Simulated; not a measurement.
# F8Br2Au2, PBE: a self-consistent calculation at fixed positions

Program: an electronic-structure code (development build), plane waves with its own PAW datasets. The cell is disordered. It was generated, and needn't be a real material.

## Input

Lengths are in Å, energies in eV and positions fractional. Keys for the starting density, mixing and convergence are left out.

```yaml
crystal:
  lattice:
    - [6.457527, -1.02726, 0.446345]
    - [-0.693037, 4.787878, 0.044625]
    - [0.860757, 0.874941, 6.695731]
  atoms:
    - { symbol: F, position: [0.77098, 0.027054, 0.254469] }
    - { symbol: F, position: [0.90587, 0.091081, 0.919187] }
    - { symbol: F, position: [0.377791, 0.173636, 0.5134] }
    - { symbol: F, position: [0.233432, 0.35713, 0.808658] }
    - { symbol: F, position: [0.033949, 0.39579, 0.097449] }
    - { symbol: F, position: [0.172346, 0.759581, 0.834359] }
    - { symbol: F, position: [0.379577, 0.741091, 0.51293] }
    - { symbol: F, position: [0.83871, 0.589154, 0.873488] }
    - { symbol: Br, position: [0.138569, 0.915422, 0.191237] }
    - { symbol: Br, position: [0.543955, 0.129785, 0.830787] }
    - { symbol: Au, position: [0.483907, 0.557338, 0.157283] }
    - { symbol: Au, position: [0.003273, 0.30873, 0.509466] }
kpoints:
  mp_grid: { grid: [3, 4, 3], shift: [0.0, 0.5, 0.5] }
magnetization:
  spin_polarized: false
scf:
  occupations: { method: fermi_dirac }
  lower_state_search: "off"
hamiltonian:
  pseudopotentials: { kind: paw }
  xc: pbe
basis:
  ecutwfc: 420
```

## Result

- Free energy: -38305.4375 eV per cell, -3192.1198 eV per atom (its zero depends on the PAW datasets)
- Energy extrapolated to zero smearing: -38305.1219 eV per cell
- Valence electrons: 108
- k-points at the start of the run: 18
- Spin: not polarised

Electrons near each atom are the smooth valence density's integral over a sphere (radii in Å: F 0.96, Br 1.40, Au 1.40). The spheres may overlap, only waves up to 11 Å⁻¹ are summed, and the values aren't ionic charges.

| Atom | Electrons |
|---|---|
| F 1 | 6.47 |
| F 2 | 6.43 |
| F 3 | 6.45 |
| F 4 | 6.43 |
| F 5 | 6.44 |
| F 6 | 6.41 |
| F 7 | 6.43 |
| F 8 | 6.44 |
| Br 9 | 5.62 |
| Br 10 | 5.56 |
| Au 11 | 17.30 |
| Au 12 | 17.28 |

Long-wave Fourier components of the smooth valence density, as its integral over the cell times exp(-iG·r), in electrons:

| h k l | d, Å | Re | Im |
|---|---|---|---|
| 0 0 1 | 6.598 | 5.38 | -2.88 |
| 1 0 0 | 6.111 | 8.81 | -11.8 |
| 1 0 1 | 5.066 | 3.38 | 18.0 |
| 0 1 0 | 4.547 | -12.2 | -12.5 |
| 1 -1 0 | 4.389 | 0.32 | 24.2 |
| 0 1 1 | 4.104 | -1.71 | 15.0 |
| 1 0 -1 | 4.064 | -6.84 | -1.91 |
| 1 -1 -1 | 3.683 | -1.50 | 4.15 |
| 1 -1 1 | 3.626 | 21.4 | -16.8 |
| 0 1 -1 | 3.465 | -10.2 | 9.16 |
| 0 0 2 | 3.299 | 6.93 | -0.20 |
| 1 0 2 | 3.209 | 5.39 | 7.85 |
| 1 1 0 | 3.188 | 4.94 | -8.93 |
| 1 1 1 | 3.184 | 6.68 | -2.60 |

This state isn't known to be the ground state.
